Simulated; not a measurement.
# NiAsO4, PBE0: a self-consistent calculation at fixed positions

Program: an electronic-structure code (development build), plane waves with its own PAW datasets. The cell is a known structure type with other elements put in, at an estimated volume. It was generated, and needn't be a real material.

## Input

Lengths are in Å, energies in eV and positions fractional. Keys for the starting density, mixing and convergence are left out.

```yaml
crystal:
  lattice:
    - [-2.423322, 2.423322, 3.283849]
    - [2.423322, -2.423322, 3.283849]
    - [2.423322, 2.423322, -3.283849]
  atoms:
    - { symbol: Ni, position: [0.0, 0.0, 0.0], spin: 2.0 }
    - { symbol: As, position: [0.25, 0.75, 0.5] }
    - { symbol: O, position: [0.389, 0.35, 0.503] }
    - { symbol: O, position: [0.65, 0.153, 0.039] }
    - { symbol: O, position: [0.847, 0.886, 0.497] }
    - { symbol: O, position: [0.114, 0.611, 0.961] }
kpoints:
  mp_grid: { grid: [5, 5, 5], shift: [0, 0, 0] }
magnetization:
  spin_polarized: true
scf:
  occupations: { method: fermi_dirac }
hamiltonian:
  pseudopotentials: { kind: paw }
  xc: pbe0
basis:
  ecutwfc: 420
```

## Result

- Free energy: -12954.7645 eV per cell, -2159.1274 eV per atom (its zero depends on the PAW datasets)
- Energy extrapolated to zero smearing: -12954.7645 eV per cell
- Valence electrons: 57
- k-points at the start of the run: 21
- Spin: collinear
- Total spin moment of the cell: about 3.0 μB

Electrons near each atom are the smooth valence density's integral over a sphere (radii in Å: Ni 1.38, As 1.40, O 0.95). The spheres may overlap, only waves up to 11 Å⁻¹ are summed, and the values aren't ionic charges. The spin moments are the program's own, from other spheres that don't overlap.

| Atom | Electrons | Spin moment, μB |
|---|---|---|
| Ni 1 | 18.08 | 1.96 |
| As 2 | 13.90 | -0.02 |
| O 3 | 5.50 | 0.23 |
| O 4 | 5.50 | 0.23 |
| O 5 | 5.50 | 0.23 |
| O 6 | 5.50 | 0.23 |

Long-wave Fourier components of the smooth valence density, as its integral over the cell times exp(-iG·r), in electrons:

| h k l | d, Å | Re | Im |
|---|---|---|---|
| 0 1 0 | 3.900 | 14.5 | 9.48 |
| 0 1 -1 | 3.900 | 14.5 | -9.48 |
| 1 0 0 | 3.900 | 14.5 | -9.48 |
| 1 0 -1 | 3.900 | 14.5 | 9.48 |
| 0 0 1 | 3.427 | 3.37 | 0.00 |
| 1 -1 0 | 3.427 | 3.37 | 0.00 |
| 1 1 -1 | 3.284 | 5.12 | 0.00 |
| 1 -1 1 | 2.423 | 5.85 | 0.00 |
| 1 -1 -1 | 2.423 | 5.85 | 0.00 |
| 0 2 -1 | 2.371 | 20.1 | -14.3 |
| 1 1 0 | 2.371 | 20.1 | 14.3 |
| 1 1 -2 | 2.371 | 20.1 | 14.3 |
| 2 0 -1 | 2.371 | 20.1 | -14.3 |
| 0 1 1 | 2.058 | 8.69 | -8.44 |

This state isn't known to be the ground state.
